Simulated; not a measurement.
# Cs2Cu2S8Se, a composed functional: a self-consistent calculation at fixed positions

Program: an electronic-structure code (development build), plane waves with its own PAW datasets. The cell is a crystal's, with a point defect. It was generated, and needn't be a real material.

## Input

Lengths are in Å, energies in eV and positions fractional. Keys for the starting density, mixing and convergence are left out.

```yaml
crystal:
  lattice:
    - [5.617909, -0.012434, 0.031478]
    - [-2.618874, 7.041313, 0.004171]
    - [-1.089594, -3.035633, 8.948111]
  atoms:
    - { symbol: Cs, position: [0.401077, 0.667543, 0.257757] }
    - { symbol: Cs, position: [0.661898, 0.361931, 0.733412] }
    - { symbol: Cu, position: [0.248083, 0.004024, 0.004731] }
    - { symbol: Cu, position: [0.73018, 0.981439, 0.990423] }
    - { symbol: S, position: [0.054974, 0.117264, 0.818118] }
    - { symbol: S, position: [0.971541, 0.94234, 0.170569] }
    - { symbol: S, position: [0.649833, 0.284676, 0.122211] }
    - { symbol: S, position: [0.361953, 0.752256, 0.869762] }
    - { symbol: S, position: [0.061864, 0.170051, 0.370918] }
    - { symbol: S, position: [0.893613, 0.826557, 0.631353] }
    - { symbol: S, position: [0.78728, 0.251132, 0.363919] }
    - { symbol: S, position: [0.225398, 0.747235, 0.652402] }
    - { symbol: Se, position: [0.879805, 0.56815, 0.468964] }
kpoints:
  mp_grid: { grid: [4, 3, 2], shift: [0.0, 0.5, 0.5] }
magnetization:
  spin_polarized: false
scf:
  occupations: { method: fermi_dirac }
  lower_state_search: "off"
hamiltonian:
  pseudopotentials: { kind: paw }
  xc: { exchange: { b88: 0.47, rpbe: 0.53 }, correlation: pbe }
total_charge: 2
basis:
  ecutwfc: 420
```

## Result

- Free energy: -37370.0696 eV per cell, -2874.6207 eV per atom (its zero depends on the PAW datasets)
- Energy extrapolated to zero smearing: -37369.9976 eV per cell
- Valence electrons: 118
- k-points at the start of the run: 12
- Spin: not polarised

Electrons near each atom are the smooth valence density's integral over a sphere (radii in Å: Cs 1.40, Cu 1.40, S 1.32, Se 1.40). The spheres may overlap, only waves up to 11 Å⁻¹ are summed, and the values aren't ionic charges.

| Atom | Electrons |
|---|---|
| Cs 1 | 6.67 |
| Cs 2 | 6.67 |
| Cu 3 | 18.49 |
| Cu 4 | 18.64 |
| S 5 | 5.17 |
| S 6 | 5.44 |
| S 7 | 5.11 |
| S 8 | 5.45 |
| S 9 | 5.75 |
| S 10 | 5.56 |
| S 11 | 5.76 |
| S 12 | 5.50 |
| Se 13 | 15.50 |

Long-wave Fourier components of the smooth valence density, as its integral over the cell times exp(-iG·r), in electrons:

| h k l | d, Å | Re | Im |
|---|---|---|---|
| 0 0 1 | 8.962 | 19.1 | -1.64 |
| 0 1 0 | 6.668 | 26.4 | 6.87 |
| 0 1 -1 | 6.419 | 53.1 | -6.41 |
| 1 -1 0 | 5.170 | -6.10 | -10.8 |
| 1 0 0 | 5.132 | 12.5 | 11.4 |
| 1 0 -1 | 4.948 | -19.6 | -9.31 |
| 0 1 1 | 4.683 | 41.7 | -1.89 |
| 1 -1 1 | 4.528 | 9.49 | 10.7 |
| 0 0 2 | 4.481 | 27.1 | 5.23 |
| 1 -1 -1 | 4.431 | 0.78 | 11.5 |
| 0 1 -2 | 4.430 | 17.2 | 8.53 |
| 1 0 1 | 4.083 | -13.3 | -11.1 |
| 1 0 -2 | 3.818 | 8.64 | 4.26 |
| 1 1 -1 | 3.634 | 10.9 | 2.29 |

This state isn't known to be the ground state.
